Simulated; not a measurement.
# Cl18Mn6Cs6, a composed functional +U: a self-consistent calculation at fixed positions

Program: an electronic-structure code (development build), plane waves with its own PAW datasets. The cell is a slab in vacuum. It was generated, and needn't be a real material.

## Input

Lengths are in Å, energies in eV and positions fractional. Keys for the starting density, mixing and convergence are left out.

```yaml
crystal:
  lattice:
    - [12.298015, 0.0, 0.0]
    - [0.134672, -7.097908, 0.0]
    - [0.0, 0.0, 25.09049256]
  atoms:
    - { symbol: Cl, position: [0.408861, 0.653794, 0.36427429], spin: 0.0 }
    - { symbol: Cl, position: [0.101099, 0.154251, 0.54696322], spin: 0.0 }
    - { symbol: Cl, position: [0.266512, 0.886321, 0.44748001], spin: 0.0 }
    - { symbol: Cl, position: [0.918492, 0.387241, 0.62800314], spin: 0.0 }
    - { symbol: Cl, position: [0.410699, 0.141448, 0.36355165], spin: 0.0 }
    - { symbol: Cl, position: [0.084894, 0.637539, 0.5453233], spin: 0.0 }
    - { symbol: Cl, position: [0.122908, 0.120919, 0.33938314], spin: 0.0 }
    - { symbol: Cl, position: [0.77991, 0.623256, 0.51653724], spin: 0.0 }
    - { symbol: Cl, position: [0.952689, 0.370601, 0.4468876], spin: 0.0 }
    - { symbol: Cl, position: [0.607897, 0.890075, 0.62060827], spin: 0.0 }
    - { symbol: Cl, position: [0.129764, 0.634461, 0.33877374], spin: 0.0 }
    - { symbol: Cl, position: [0.801742, 0.130057, 0.52357327], spin: 0.0 }
    - { symbol: Mn, position: [0.283914, 0.860071, 0.35852217], spin: 4.5 }
    - { symbol: Mn, position: [0.940005, 0.38872, 0.53586313], spin: 4.5 }
    - { symbol: Mn, position: [0.738272, 0.364587, 0.45179392], spin: 4.5 }
    - { symbol: Mn, position: [0.417356, 0.920768, 0.63002951], spin: 4.5 }
    - { symbol: Cs, position: [0.950104, 0.846464, 0.43416741], spin: 0.0 }
    - { symbol: Cs, position: [0.614646, 0.366332, 0.60850031], spin: 0.0 }
    - { symbol: Cl, position: [0.707391, 0.129718, 0.38385993], spin: 0.0 }
    - { symbol: Cl, position: [0.371322, 0.663286, 0.56500025], spin: 0.0 }
    - { symbol: Cl, position: [0.551848, 0.383272, 0.46577113], spin: 0.0 }
    - { symbol: Cl, position: [0.214875, 0.880954, 0.64648536], spin: 0.0 }
    - { symbol: Cl, position: [0.703616, 0.616588, 0.38552604], spin: 0.0 }
    - { symbol: Cl, position: [0.383174, 0.122251, 0.5672616], spin: 0.0 }
    - { symbol: Cs, position: [0.252023, 0.378196, 0.44764209], spin: 0.0 }
    - { symbol: Cs, position: [0.912492, 0.895286, 0.62916531], spin: 0.0 }
    - { symbol: Mn, position: [0.551756, 0.3739, 0.37232739], spin: 4.5 }
    - { symbol: Mn, position: [0.217033, 0.888193, 0.54677], spin: 4.5 }
    - { symbol: Cs, position: [0.552717, 0.86163, 0.47727536], spin: 0.0 }
    - { symbol: Cs, position: [0.214906, 0.411667, 0.66122626], spin: 0.0 }
kpoints:
  mp_grid: { grid: [2, 3, 1], shift: [0.0, 0.0, 0.0] }
magnetization:
  spin_polarized: true
scf:
  occupations: { method: fermi_dirac }
hamiltonian:
  pseudopotentials: { kind: paw }
  xc: { exchange: rpw86, correlation: none }
  hubbard:
    projectors: all-electron-ortho-atomic
    sites: [{ species: Mn, l: d, u_eff: 2.82 }]
efield:
  axis: 3
  dipole_correction: true
  amplitude: 0.038
basis:
  ecutwfc: 420
```

## Result

- Free energy: -76645.0803 eV per cell, -2554.8360 eV per atom (its zero depends on the PAW datasets)
- Energy extrapolated to zero smearing: -76645.0273 eV per cell
- Valence electrons: 270
- k-points at the start of the run: 4
- Spin: collinear

Electrons near each atom are the smooth valence density's integral over a sphere (radii in Å: Cl 1.28, Mn 1.40, Cs 1.40). The spheres may overlap, only waves up to 11 Å⁻¹ are summed, and the values aren't ionic charges. The spin moments are the program's own, from other spheres that don't overlap.

| Atom | Electrons | Spin moment, μB |
|---|---|---|
| Cl 1 | 6.37 | 0.04 |
| Cl 2 | 6.30 | 0.05 |
| Cl 3 | 6.34 | 0.05 |
| Cl 4 | 6.25 | 0.02 |
| Cl 5 | 6.25 | 0.03 |
| Cl 6 | 6.30 | 0.05 |
| Cl 7 | 6.07 | -0.14 |
| Cl 8 | 6.28 | 0.01 |
| Cl 9 | 6.32 | 0.02 |
| Cl 10 | 6.22 | -0.03 |
| Cl 11 | 6.11 | -0.07 |
| Cl 12 | 6.28 | 0.01 |
| Mn 13 | 14.18 | 4.01 |
| Mn 14 | 14.13 | 4.20 |
| Mn 15 | 14.06 | -4.27 |
| Mn 16 | 14.10 | -4.10 |
| Cs 17 | 6.65 | 0.00 |
| Cs 18 | 6.63 | 0.00 |
| Cl 19 | 6.23 | -0.01 |
| Cl 20 | 6.27 | -0.01 |
| Cl 21 | 6.36 | 0.00 |
| Cl 22 | 6.26 | 0.01 |
| Cl 23 | 6.24 | -0.02 |
| Cl 24 | 6.35 | -0.04 |
| Cs 25 | 6.66 | 0.00 |
| Cs 26 | 6.63 | 0.00 |
| Mn 27 | 13.84 | 4.33 |
| Mn 28 | 13.97 | 4.33 |
| Cs 29 | 6.66 | 0.00 |
| Cs 30 | 6.62 | 0.00 |

Long-wave Fourier components of the smooth valence density, as its integral over the cell times exp(-iG·r), in electrons:

| h k l | d, Å | Re | Im |
|---|---|---|---|
| 0 0 1 | 25.090 | -216 | -7.59 |
| 0 0 2 | 12.545 | 92.9 | 7.19 |
| 1 0 0 | 12.296 | -10.3 | -21.8 |
| 1 0 1 | 11.041 | 5.99 | 20.6 |
| 1 0 -1 | 11.041 | 2.35 | -2.76 |
| 1 0 2 | 8.781 | 3.24 | -1.58 |
| 1 0 -2 | 8.781 | 20.0 | 34.9 |
| 0 0 3 | 8.364 | 17.9 | 2.45 |
| 0 1 0 | 7.098 | 1.97 | -0.96 |
| 1 0 3 | 6.915 | -9.80 | -12.9 |
| 1 0 -3 | 6.915 | -48.6 | -47.2 |
| 0 1 1 | 6.830 | -4.49 | 16.2 |
| 0 1 -1 | 6.830 | 8.36 | -8.33 |
| 0 0 4 | 6.273 | -57.8 | -14.6 |

A later search on this cell and these settings reached a lower state, so the state above isn't the ground state.
